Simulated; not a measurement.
# CsAs3Zn4, r2SCAN: a self-consistent calculation at fixed positions

Program: an electronic-structure code (development build), plane waves with its own PAW datasets. The cell is a known structure type with other elements put in, then strained and with its atoms displaced. It was generated, and needn't be a real material.

## Input

Lengths are in Å, energies in eV and positions fractional. Keys for the starting density, mixing and convergence are left out.

```yaml
crystal:
  lattice:
    - [4.167445, -0.006171, 0.055977]
    - [-0.006171, 4.114164, -0.008134]
    - [0.141578, -0.020572, 10.658539]
  atoms:
    - { symbol: Cs, position: [0.986127, 0.956831, 0.499999] }
    - { symbol: As, position: [0.443621, 0.501649, 0.274956] }
    - { symbol: As, position: [0.535818, 0.493336, 0.701707] }
    - { symbol: As, position: [0.008322, 0.997887, 0.998353] }
    - { symbol: Zn, position: [0.012611, 0.507336, 0.144258] }
    - { symbol: Zn, position: [0.540375, 0.005684, 0.133112] }
    - { symbol: Zn, position: [0.031829, 0.522118, 0.846104] }
    - { symbol: Zn, position: [0.48112, 0.013368, 0.836076] }
kpoints:
  mp_grid: { grid: [4, 5, 2], shift: [0.0, 0.0, 0.5] }
magnetization:
  spin_polarized: false
scf:
  occupations: { method: fermi_dirac, width: 0.0614 }
  lower_state_search: "off"
hamiltonian:
  pseudopotentials: { kind: paw }
  xc: r2scan
basis:
  ecutwfc: 500
```

## Result

- Free energy: -33584.9597 eV per cell, -4198.1200 eV per atom (its zero depends on the PAW datasets)
- Energy extrapolated to zero smearing: -33584.9554 eV per cell
- Valence electrons: 102
- k-points at the start of the run: 20
- Spin: not polarised

Electrons near each atom are the smooth valence density's integral over a sphere (radii in Å: Cs 1.40, As 1.40, Zn 1.40). The spheres may overlap, only waves up to 11 Å⁻¹ are summed, and the values aren't ionic charges.

| Atom | Electrons |
|---|---|
| Cs 1 | 6.71 |
| As 2 | 14.18 |
| As 3 | 14.18 |
| As 4 | 14.39 |
| Zn 5 | 11.37 |
| Zn 6 | 11.32 |
| Zn 7 | 11.25 |
| Zn 8 | 11.25 |

Long-wave Fourier components of the smooth valence density, as its integral over the cell times exp(-iG·r), in electrons:

| h k l | d, Å | Re | Im |
|---|---|---|---|
| 0 0 1 | 10.656 | 27.2 | 1.39 |
| 0 0 2 | 5.328 | -16.4 | -4.71 |
| 1 0 0 | 4.166 | -6.15 | -3.13 |
| 0 1 0 | 4.114 | -7.41 | 1.71 |
| 1 0 1 | 3.916 | 9.61 | -2.62 |
| 1 0 -1 | 3.846 | 15.2 | -0.71 |
| 0 1 -1 | 3.843 | 12.4 | -1.83 |
| 0 1 1 | 3.833 | 13.0 | 0.79 |
| 0 0 3 | 3.552 | -12.6 | -3.05 |
| 1 0 2 | 3.325 | 39.0 | 5.81 |
| 0 1 -2 | 3.262 | 33.8 | -1.19 |
| 0 1 2 | 3.250 | 32.3 | 3.56 |
| 1 0 -2 | 3.240 | 25.3 | -1.00 |
| 1 -1 0 | 2.932 | -1.25 | 0.67 |

This state isn't known to be the ground state.
